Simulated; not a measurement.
# Nb2P2S2, PBE +U: a self-consistent calculation at fixed positions

Program: an electronic-structure code (development build), plane waves with its own PAW datasets. The cell is a known structure type with other elements put in, at an estimated volume. It was generated, and needn't be a real material.

## Input

Lengths are in Å, energies in eV and positions fractional. Keys for the starting density, mixing and convergence are left out.

```yaml
crystal:
  lattice:
    - [0.0, 0.0, 4.759097]
    - [3.417547, 0.0, 0.0]
    - [1.708773, 6.085839, -2.379548]
  atoms:
    - { symbol: Nb, position: [0.6188, 0.8812, 0.2376] }
    - { symbol: Nb, position: [0.3812, 0.1188, 0.7624] }
    - { symbol: P, position: [0.221, 0.5, 0.0] }
    - { symbol: P, position: [0.779, 0.5, 0.0] }
    - { symbol: S, position: [0.211, 0.789, 0.422] }
    - { symbol: S, position: [0.789, 0.211, 0.578] }
kpoints:
  mp_grid: { grid: [4, 6, 3], shift: [0.5, 0.0, 0.5] }
magnetization:
  spin_polarized: true
scf:
  occupations: { method: fermi_dirac, width: 0.0937 }
hamiltonian:
  pseudopotentials: { kind: paw }
  xc: pbe
  hubbard:
    projectors: all-electron-ortho-atomic
    sites:
      - { species: Nb, l: d, u_eff: 2.18 }
      - { species: S, l: p, u_eff: 0.0 }
    v: [{ species: [Nb, S], l: [d, p], v: 0.37, r_cut: 3.157 }]
basis:
  ecutwfc: 420
```

## Result

- Free energy: -12420.2349 eV per cell, -2070.0391 eV per atom (its zero depends on the PAW datasets)
- Energy extrapolated to zero smearing: -12420.1946 eV per cell
- Valence electrons: 48
- k-points at the start of the run: 36
- Spin: collinear, with every site's spin moment under 0.01 μB

Electrons near each atom are the smooth valence density's integral over a sphere (radii in Å: Nb 1.40, P 1.39, S 1.32). The spheres may overlap, only waves up to 11 Å⁻¹ are summed, and the values aren't ionic charges.

| Atom | Electrons |
|---|---|
| Nb 1 | 11.35 |
| Nb 2 | 11.35 |
| P 3 | 4.99 |
| P 4 | 4.99 |
| S 5 | 5.38 |
| S 6 | 5.38 |

Long-wave Fourier components of the smooth valence density, as its integral over the cell times exp(-iG·r), in electrons:

| h k l | d, Å | Re | Im |
|---|---|---|---|
| 0 0 1 | 6.086 | 0.82 | 0.00 |
| 1 0 -1 | 4.432 | -10.6 | 0.00 |
| 1 0 0 | 4.432 | -10.6 | 0.00 |
| 0 1 0 | 3.290 | 8.11 | 0.00 |
| 0 1 1 | 3.290 | 8.11 | 0.00 |
| 1 0 1 | 3.087 | 5.41 | 0.00 |
| 1 0 -2 | 3.087 | 5.41 | 0.00 |
| 0 0 2 | 3.043 | -6.75 | 0.00 |
| 1 1 0 | 2.776 | -8.34 | 0.00 |
| 1 -1 -1 | 2.776 | -8.34 | 0.00 |
| 0 1 2 | 2.614 | -12.0 | 0.00 |
| 0 1 -1 | 2.614 | -12.0 | 0.00 |
| 1 1 1 | 2.526 | -4.49 | 0.00 |
| 1 1 -1 | 2.526 | -4.49 | 0.00 |

This state isn't known to be the ground state.
